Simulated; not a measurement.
# BeK3As2, a composed functional: a self-consistent calculation at fixed positions

Program: an electronic-structure code (development build), plane waves with its own PAW datasets. The cell is a crystal's, with a point defect. It was generated, and needn't be a real material.

## Input

Lengths are in Å, energies in eV and positions fractional. Keys for the starting density, mixing and convergence are left out.

```yaml
crystal:
  lattice:
    - [2.964483, 4.988425, 0.097298]
    - [-2.853907, 4.924584, 0.028757]
    - [0.066906, -3.194155, 8.630011]
  atoms:
    - { symbol: Be, position: [0.006205, 0.995724, 0.989452] }
    - { symbol: K, position: [0.570401, 0.683619, 0.875261] }
    - { symbol: As, position: [0.111572, 0.043791, 0.244532] }
    - { symbol: As, position: [0.960319, 0.86244, 0.755195] }
    - { symbol: K, position: [0.193208, 0.250165, 0.64001] }
    - { symbol: K, position: [0.803882, 0.810407, 0.392144] }
kpoints:
  mp_grid: { grid: [2, 3, 1], shift: [0, 0, 0] }
magnetization:
  spin_polarized: false
scf:
  occupations: { method: fermi_dirac }
hamiltonian:
  pseudopotentials: { kind: paw }
  xc: { preset: r2scan0, exx: 0.119 }
basis:
  ecutwfc: 500
```

## Result

The hybrid ran on the mesh above. Its free energy and density were then corrected to a 4×4×2 mesh, by adding the change that an r2SCAN run showed between the two meshes.

- Free energy: -14450.2194 eV per cell, -2408.3699 eV per atom (its zero depends on the PAW datasets)
- Valence electrons: 59
- k-points at the start of the run: 4
- Spin: not polarised

Electrons near each atom are the smooth valence density's integral over a sphere (radii in Å: Be 1.31, K 1.40, As 1.40). The spheres may overlap, only waves up to 11 Å⁻¹ are summed, and the values aren't ionic charges.

| Atom | Electrons |
|---|---|
| Be 1 | 1.86 |
| K 2 | 7.83 |
| As 3 | 13.88 |
| As 4 | 14.16 |
| K 5 | 7.84 |
| K 6 | 7.82 |

Long-wave Fourier components of the smooth valence density, as its integral over the cell times exp(-iG·r), in electrons:

| h k l | d, Å | Re | Im |
|---|---|---|---|
| 0 0 1 | 8.668 | -3.05 | 7.01 |
| 1 0 0 | 5.002 | 22.2 | -2.21 |
| 0 1 0 | 4.874 | 21.7 | 12.2 |
| 1 1 -1 | 4.845 | 22.3 | -3.54 |
| 1 1 0 | 4.669 | 2.33 | -3.61 |
| 1 0 -1 | 4.667 | -1.18 | 1.89 |
| 0 1 -1 | 4.653 | 6.33 | 11.2 |
| 0 0 2 | 4.334 | -23.6 | 6.56 |
| 1 0 1 | 4.061 | -9.78 | -0.11 |
| 0 1 1 | 3.934 | -10.0 | -3.06 |
| 1 1 -2 | 3.894 | -9.61 | -0.69 |
| 1 1 1 | 3.633 | -3.45 | -8.61 |
| 0 1 -2 | 3.606 | 0.17 | -2.82 |
| 1 0 -2 | 3.570 | -4.80 | 11.6 |

This state isn't known to be the ground state.
